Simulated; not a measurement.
# Bi2Cr4O8, PBE +U: a self-consistent calculation at fixed positions

Program: an electronic-structure code (development build), plane waves with its own PAW datasets. The cell is a known structure type with other elements put in, then strained and with its atoms displaced. It was generated, and needn't be a real material.

## Input

Lengths are in Å, energies in eV and positions fractional. Keys for the starting density, mixing and convergence are left out.

```yaml
crystal:
  lattice:
    - [-0.141871, 4.298749, 4.373486]
    - [4.396461, -0.105973, 4.337588]
    - [4.297551, 4.163941, -0.007063]
  atoms:
    - { symbol: Bi, position: [0.370852, 0.368355, 0.381722] }
    - { symbol: Bi, position: [0.641944, 0.647744, 0.61081] }
    - { symbol: Cr, position: [0.020672, 0.987502, 0.984105], spin: 3.0 }
    - { symbol: Cr, position: [0.492286, 0.981419, 0.012167], spin: 3.0 }
    - { symbol: Cr, position: [0.980481, 0.994843, 0.526242], spin: 3.0 }
    - { symbol: Cr, position: [0.949213, 0.537114, 0.985164], spin: -3.0 }
    - { symbol: O, position: [0.220064, 0.242879, 0.24242] }
    - { symbol: O, position: [0.181543, 0.764223, 0.773173] }
    - { symbol: O, position: [0.231958, 0.20017, 0.844322] }
    - { symbol: O, position: [0.781488, 0.20889, 0.74337] }
    - { symbol: O, position: [0.826959, 0.233042, 0.241897] }
    - { symbol: O, position: [0.779769, 0.791658, 0.742483] }
    - { symbol: O, position: [0.218253, 0.828424, 0.221754] }
    - { symbol: O, position: [0.748131, 0.762848, 0.214764] }
kpoints:
  mp_grid: { grid: [4, 4, 4], shift: [0.0, 0.0, 0.0] }
magnetization:
  spin_polarized: true
scf:
  occupations: { method: fermi_dirac }
hamiltonian:
  pseudopotentials: { kind: paw }
  xc: pbe
  hubbard:
    projectors: all-electron-ortho-atomic
    sites: [{ species: Cr, l: d, u_eff: 6.77 }]
basis:
  ecutwfc: 420
```

## Result

- Free energy: -42826.5803 eV per cell, -3059.0414 eV per atom (its zero depends on the PAW datasets)
- Energy extrapolated to zero smearing: -42826.5761 eV per cell
- Valence electrons: 134
- k-points at the start of the run: 36
- Spin: collinear
- Total spin moment of the cell: about 6.0 μB

Electrons near each atom are the smooth valence density's integral over a sphere (radii in Å: Bi 1.40, Cr 1.40, O 0.95). The spheres may overlap, only waves up to 11 Å⁻¹ are summed, and the values aren't ionic charges. The spin moments are the program's own, from other spheres that don't overlap.

| Atom | Electrons | Spin moment, μB |
|---|---|---|
| Bi 1 | 12.86 | 0.00 |
| Bi 2 | 13.10 | 0.00 |
| Cr 3 | 14.02 | 2.45 |
| Cr 4 | 14.08 | 2.88 |
| Cr 5 | 14.63 | 2.25 |
| Cr 6 | 14.15 | -2.76 |
| O 7 | 5.72 | -0.02 |
| O 8 | 5.82 | -0.02 |
| O 9 | 5.80 | -0.07 |
| O 10 | 5.76 | -0.05 |
| O 11 | 5.77 | -0.02 |
| O 12 | 6.02 | 0.00 |
| O 13 | 5.81 | -0.06 |
| O 14 | 5.86 | -0.02 |

Long-wave Fourier components of the smooth valence density, as its integral over the cell times exp(-iG·r), in electrons:

| h k l | d, Å | Re | Im |
|---|---|---|---|
| 1 0 0 | 5.146 | 17.2 | 3.52 |
| 0 1 0 | 5.090 | 17.9 | 5.65 |
| 0 0 1 | 4.937 | 12.6 | 2.10 |
| 1 1 1 | 4.927 | -15.3 | -3.19 |
| 0 1 1 | 4.413 | -0.98 | 5.79 |
| 1 1 0 | 4.359 | -3.16 | -3.51 |
| 1 0 1 | 4.279 | -1.77 | 1.36 |
| 1 -1 0 | 3.161 | 20.2 | -5.45 |
| 1 0 -1 | 3.116 | 18.3 | -8.54 |
| 1 2 1 | 3.086 | -17.8 | -2.45 |
| 2 1 1 | 3.063 | -18.1 | -4.93 |
| 0 1 -1 | 3.044 | 19.0 | 0.44 |
| 1 1 2 | 2.990 | -17.6 | -3.61 |
| 1 -1 -1 | 2.701 | -26.2 | -8.49 |

This state isn't known to be the ground state.
